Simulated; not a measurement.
# O4Sr2Ru, PBEsol: a self-consistent calculation at fixed positions

Program: an electronic-structure code (development build), plane waves with its own PAW datasets. The cell matches entry 1526905 of the Crystallography Open Database, at 1.014 times its volume per atom.

## Input

Lengths are in Å, energies in eV and positions fractional. Keys for the starting density, mixing and convergence are left out.

```yaml
crystal:
  lattice:
    - [0.0, 3.904322, 0.0]
    - [3.904322, 0.0, 0.0]
    - [1.952161, 1.952161, -6.402547]
  atoms:
    - { symbol: O, position: [0.0, 0.5, 0.0] }
    - { symbol: O, position: [0.5, 0.0, 0.0] }
    - { symbol: Sr, position: [0.3538, 0.3538, 0.2924] }
    - { symbol: Sr, position: [0.6462, 0.6462, 0.7076] }
    - { symbol: Ru, position: [0.0, 0.0, 0.0] }
    - { symbol: O, position: [0.1625, 0.1625, 0.675] }
    - { symbol: O, position: [0.8375, 0.8375, 0.325] }
kpoints:
  mp_grid: { grid: [5, 5, 3], shift: [0.5, 0.5, 0.5] }
magnetization:
  spin_polarized: false
scf:
  occupations: { method: gaussian, width: 0.0527 }
  lower_state_search: "off"
hamiltonian:
  pseudopotentials: { kind: paw }
  xc: pbesol
basis:
  ecutwfc: 420
```

## Result

- Free energy: -15049.3142 eV per cell, -2149.9020 eV per atom (its zero depends on the PAW datasets)
- Energy extrapolated to zero smearing: -15049.3107 eV per cell
- Valence electrons: 60
- k-points at the start of the run: 24
- Spin: not polarised

Electrons near each atom are the smooth valence density's integral over a sphere (radii in Å: O 0.95, Sr 1.40, Ru 1.40). The spheres may overlap, only waves up to 11 Å⁻¹ are summed, and the values aren't ionic charges.

| Atom | Electrons |
|---|---|
| O 1 | 5.72 |
| O 2 | 5.72 |
| Sr 3 | 8.08 |
| Sr 4 | 8.08 |
| Ru 5 | 15.80 |
| O 6 | 5.59 |
| O 7 | 5.59 |

Long-wave Fourier components of the smooth valence density, as its integral over the cell times exp(-iG·r), in electrons:

| h k l | d, Å | Re | Im |
|---|---|---|---|
| 0 0 1 | 6.402 | 15.9 | 0.00 |
| 0 1 0 | 3.735 | 9.39 | 0.00 |
| 0 1 1 | 3.735 | 9.39 | 0.00 |
| 1 0 0 | 3.735 | 9.39 | 0.00 |
| 1 0 1 | 3.735 | 9.39 | 0.00 |
| 0 0 2 | 3.201 | 5.02 | 0.00 |
| 0 1 2 | 2.881 | 8.52 | 0.00 |
| 0 1 -1 | 2.881 | 8.52 | 0.00 |
| 1 0 2 | 2.881 | 8.52 | 0.00 |
| 1 0 -1 | 2.881 | 8.52 | 0.00 |
| 1 1 1 | 2.761 | 17.2 | 0.00 |
| 1 -1 0 | 2.761 | 17.2 | 0.00 |
| 1 1 0 | 2.535 | -5.43 | 0.00 |
| 1 1 2 | 2.535 | -5.43 | 0.00 |

This state isn't known to be the ground state.
